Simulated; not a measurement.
# Cs2Br5ClAu2, PBE: a self-consistent calculation at fixed positions

Program: an electronic-structure code (development build), plane waves with its own PAW datasets. The cell is a crystal's, with a point defect. It was generated, and needn't be a real material.

## Input

Lengths are in Å, energies in eV and positions fractional. Keys for the starting density, mixing and convergence are left out.

```yaml
crystal:
  lattice:
    - [-3.737542, 3.749822, 5.248051]
    - [3.7205, -3.733794, 5.224337]
    - [3.745256, 3.741507, -5.236558]
  atoms:
    - { symbol: Cs, position: [0.750425, 0.235445, 0.500005] }
    - { symbol: Cs, position: [0.252486, 0.745099, 0.489686] }
    - { symbol: Br, position: [0.270098, 0.261354, 0.534885] }
    - { symbol: Br, position: [0.270333, 0.736445, 0.010661] }
    - { symbol: Cl, position: [0.743196, 0.725436, 0.476809] }
    - { symbol: Br, position: [0.752636, 0.252518, 0.007428] }
    - { symbol: Au, position: [0.529387, 0.506712, 0.007904] }
    - { symbol: Br, position: [0.193522, 0.197292, 0.988002] }
    - { symbol: Br, position: [0.814796, 0.769695, 0.98153] }
    - { symbol: Au, position: [0.023243, 0.007173, 0.02487] }
kpoints:
  mp_grid: { grid: [3, 3, 4], shift: [0.0, 0.5, 0.0] }
magnetization:
  spin_polarized: false
scf:
  occupations: { method: fermi_dirac }
  lower_state_search: "off"
hamiltonian:
  pseudopotentials: { kind: paw }
  xc: pbe
total_charge: 1
basis:
  ecutwfc: 420
```

## Result

- Free energy: -52647.3932 eV per cell, -5264.7393 eV per atom (its zero depends on the PAW datasets)
- Energy extrapolated to zero smearing: -52647.3174 eV per cell
- Valence electrons: 97
- k-points at the start of the run: 19
- Spin: not polarised

Electrons near each atom are the smooth valence density's integral over a sphere (radii in Å: Cs 1.40, Br 1.40, Cl 1.28, Au 1.40). The spheres may overlap, only waves up to 11 Å⁻¹ are summed, and the values aren't ionic charges.

| Atom | Electrons |
|---|---|
| Cs 1 | 6.67 |
| Cs 2 | 6.67 |
| Br 3 | 6.08 |
| Br 4 | 6.03 |
| Cl 5 | 6.14 |
| Br 6 | 6.06 |
| Au 7 | 17.73 |
| Br 8 | 6.55 |
| Br 9 | 6.49 |
| Au 10 | 18.44 |

Long-wave Fourier components of the smooth valence density, as its integral over the cell times exp(-iG·r), in electrons:

| h k l | d, Å | Re | Im |
|---|---|---|---|
| 1 0 0 | 6.102 | 2.59 | 0.92 |
| 1 0 -1 | 6.088 | 3.36 | 1.52 |
| 0 1 -1 | 6.084 | 0.34 | 1.25 |
| 0 1 0 | 6.070 | 1.00 | 0.49 |
| 0 0 1 | 5.294 | 29.7 | -2.93 |
| 1 -1 0 | 5.283 | 30.2 | -4.16 |
| 1 1 -1 | 5.236 | 32.2 | -2.83 |
| 1 -1 1 | 3.746 | 26.9 | -4.48 |
| 1 -1 -1 | 3.733 | 27.1 | -2.21 |
| 2 0 -1 | 3.727 | 30.0 | -5.45 |
| 1 1 -2 | 3.723 | 28.7 | 0.58 |
| 1 1 0 | 3.722 | 28.1 | -6.07 |
| 0 2 -1 | 3.711 | 29.1 | 0.45 |
| 1 0 1 | 3.192 | 3.19 | -1.35 |

This state isn't known to be the ground state.
